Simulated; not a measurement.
# Se8Cr5Li, PBE: a self-consistent calculation at fixed positions

Program: an electronic-structure code (development build), plane waves with its own PAW datasets. The cell is a known structure type with other elements put in, at an estimated volume. It was generated, and needn't be a real material.

## Input

Lengths are in Å, energies in eV and positions fractional. Keys for the starting density, mixing and convergence are left out.

```yaml
crystal:
  lattice:
    - [0.0, 3.546644, 0.0]
    - [9.156247, -1.773322, 0.0]
    - [2.289658, 0.0, -8.545107]
  atoms:
    - { symbol: Se, position: [0.0849, 0.1698, 0.1769] }
    - { symbol: Se, position: [0.9151, 0.8302, 0.8231] }
    - { symbol: Se, position: [0.239, 0.478, 0.843] }
    - { symbol: Se, position: [0.761, 0.522, 0.157] }
    - { symbol: Cr, position: [0.0, 0.0, 0.0] }
    - { symbol: Cr, position: [0.3428, 0.6856, 0.9783] }
    - { symbol: Cr, position: [0.6572, 0.3144, 0.0217] }
    - { symbol: Cr, position: [0.2945, 0.589, 0.3372] }
    - { symbol: Cr, position: [0.7055, 0.411, 0.6628] }
    - { symbol: Se, position: [0.5754, 0.1508, 0.8437] }
    - { symbol: Se, position: [0.4246, 0.8492, 0.1563] }
    - { symbol: Se, position: [0.1685, 0.337, 0.51] }
    - { symbol: Se, position: [0.8315, 0.663, 0.49] }
    - { symbol: Li, position: [0.5, 0.0, 0.5] }
kpoints:
  mp_grid: { grid: [5, 2, 2], shift: [0.0, 0.0, 0.5] }
magnetization:
  spin_polarized: false
scf:
  occupations: { method: fermi_dirac }
  lower_state_search: "off"
hamiltonian:
  pseudopotentials: { kind: paw }
  xc: pbe
basis:
  ecutwfc: 420
```

## Result

- Free energy: -60849.6127 eV per cell, -4346.4009 eV per atom (its zero depends on the PAW datasets)
- Energy extrapolated to zero smearing: -60849.2377 eV per cell
- Valence electrons: 201
- k-points at the start of the run: 10
- Spin: not polarised

Electrons near each atom are the smooth valence density's integral over a sphere (radii in Å: Se 1.40, Cr 1.40, Li 1.40). The spheres may overlap, only waves up to 11 Å⁻¹ are summed, and the values aren't ionic charges.

| Atom | Electrons |
|---|---|
| Se 1 | 15.12 |
| Se 2 | 15.12 |
| Se 3 | 15.18 |
| Se 4 | 15.18 |
| Cr 5 | 13.59 |
| Cr 6 | 13.53 |
| Cr 7 | 13.53 |
| Cr 8 | 13.54 |
| Cr 9 | 13.54 |
| Se 10 | 15.22 |
| Se 11 | 15.22 |
| Se 12 | 15.14 |
| Se 13 | 15.14 |
| Li 14 | 2.15 |

Long-wave Fourier components of the smooth valence density, as its integral over the cell times exp(-iG·r), in electrons:

| h k l | d, Å | Re | Im |
|---|---|---|---|
| 0 1 0 | 8.844 | -30.5 | 0.00 |
| 0 0 1 | 8.545 | 39.7 | 0.00 |
| 0 1 1 | 7.137 | 37.0 | 0.00 |
| 0 1 -1 | 5.478 | 16.0 | 0.00 |
| 0 2 1 | 4.422 | -18.1 | 0.00 |
| 0 2 0 | 4.422 | -1.69 | 0.00 |
| 0 1 2 | 4.309 | -17.7 | 0.00 |
| 0 0 2 | 4.273 | 14.4 | 0.00 |
| 0 2 2 | 3.569 | 7.18 | 0.00 |
| 0 2 -1 | 3.568 | 23.4 | 0.00 |
| 0 1 -2 | 3.508 | 9.92 | 0.00 |
| 1 0 0 | 3.477 | 4.14 | 0.00 |
| 1 -1 0 | 3.477 | 4.14 | 0.00 |
| 1 0 1 | 3.280 | -22.0 | 0.00 |

This state isn't known to be the ground state.
